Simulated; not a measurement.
# O6Sr2CuTe, PBE +U: a self-consistent calculation at fixed positions

Program: an electronic-structure code (development build), plane waves with its own PAW datasets. The cell is strained, with displaced atoms. It was generated, and needn't be a real material.

## Input

Lengths are in Å, energies in eV and positions fractional. Keys for the starting density, mixing and convergence are left out.

```yaml
crystal:
  lattice:
    - [0.030474, 5.313772, 0.05511]
    - [5.170083, 0.030474, -0.005926]
    - [2.604898, 2.629166, -4.085537]
  atoms:
    - { symbol: O, position: [0.194873, 0.277023, 0.03737] }
    - { symbol: O, position: [0.290787, 0.793051, 0.000424] }
    - { symbol: O, position: [0.781939, 0.669072, 0.003492] }
    - { symbol: O, position: [0.694868, 0.192802, 0.015284] }
    - { symbol: O, position: [0.294427, 0.278791, 0.468537] }
    - { symbol: O, position: [0.738455, 0.708635, 0.56318] }
    - { symbol: Sr, position: [0.733314, 0.269973, 0.483249] }
    - { symbol: Sr, position: [0.266322, 0.712002, 0.489101] }
    - { symbol: Cu, position: [0.99494, 0.011804, 0.002379] }
    - { symbol: Te, position: [0.539426, 0.51721, 0.973744] }
kpoints:
  mp_grid: { grid: [4, 4, 5], shift: [0.0, 0.5, 0.0] }
magnetization:
  spin_polarized: true
scf:
  occupations: { method: fermi_dirac }
hamiltonian:
  pseudopotentials: { kind: paw }
  xc: pbe
  hubbard:
    projectors: all-electron-ortho-atomic
    sites:
      - { species: Cu, l: d, u_eff: 1.86 }
      - { species: O, l: p, u_eff: 0.0 }
    v: [{ species: [Cu, O], l: [d, p], v: 0.34, r_cut: 2.195 }]
basis:
  ecutwfc: 420
```

## Result

- Free energy: -24096.2603 eV per cell, -2409.6260 eV per atom (its zero depends on the PAW datasets)
- Energy extrapolated to zero smearing: -24096.2585 eV per cell
- Valence electrons: 91
- k-points at the start of the run: 40
- Spin: collinear
- Total spin moment of the cell: about 1.0 μB

Electrons near each atom are the smooth valence density's integral over a sphere (radii in Å: O 0.95, Sr 1.40, Cu 1.40, Te 1.40). The spheres may overlap, only waves up to 11 Å⁻¹ are summed, and the values aren't ionic charges. The spin moments are the program's own, from other spheres that don't overlap.

| Atom | Electrons | Spin moment, μB |
|---|---|---|
| O 1 | 5.76 | 0.10 |
| O 2 | 5.80 | 0.07 |
| O 3 | 6.09 | 0.03 |
| O 4 | 5.91 | 0.06 |
| O 5 | 5.77 | 0.04 |
| O 6 | 5.98 | 0.01 |
| Sr 7 | 8.22 | 0.00 |
| Sr 8 | 8.23 | 0.00 |
| Cu 9 | 19.33 | 0.61 |
| Te 10 | 16.86 | 0.01 |

Long-wave Fourier components of the smooth valence density, as its integral over the cell times exp(-iG·r), in electrons:

| h k l | d, Å | Re | Im |
|---|---|---|---|
| 1 0 0 | 4.505 | 1.38 | 3.57 |
| 1 0 1 | 4.420 | 4.11 | 1.58 |
| 0 1 1 | 4.381 | 4.16 | -1.91 |
| 0 1 0 | 4.371 | -0.24 | -0.73 |
| 0 0 1 | 4.109 | 25.5 | -0.36 |
| 1 1 1 | 3.727 | 23.1 | -7.06 |
| 1 -1 0 | 3.684 | 23.0 | -1.44 |
| 1 1 0 | 2.779 | 21.0 | -4.04 |
| 1 -1 -1 | 2.765 | 19.5 | -1.90 |
| 1 1 2 | 2.743 | 21.4 | 2.92 |
| 1 -1 1 | 2.721 | 21.0 | 2.41 |
| 2 0 1 | 2.656 | 22.5 | -4.27 |
| 0 2 1 | 2.585 | 24.1 | -2.90 |
| 1 0 -1 | 2.456 | 10.4 | 4.01 |

This state isn't known to be the ground state.
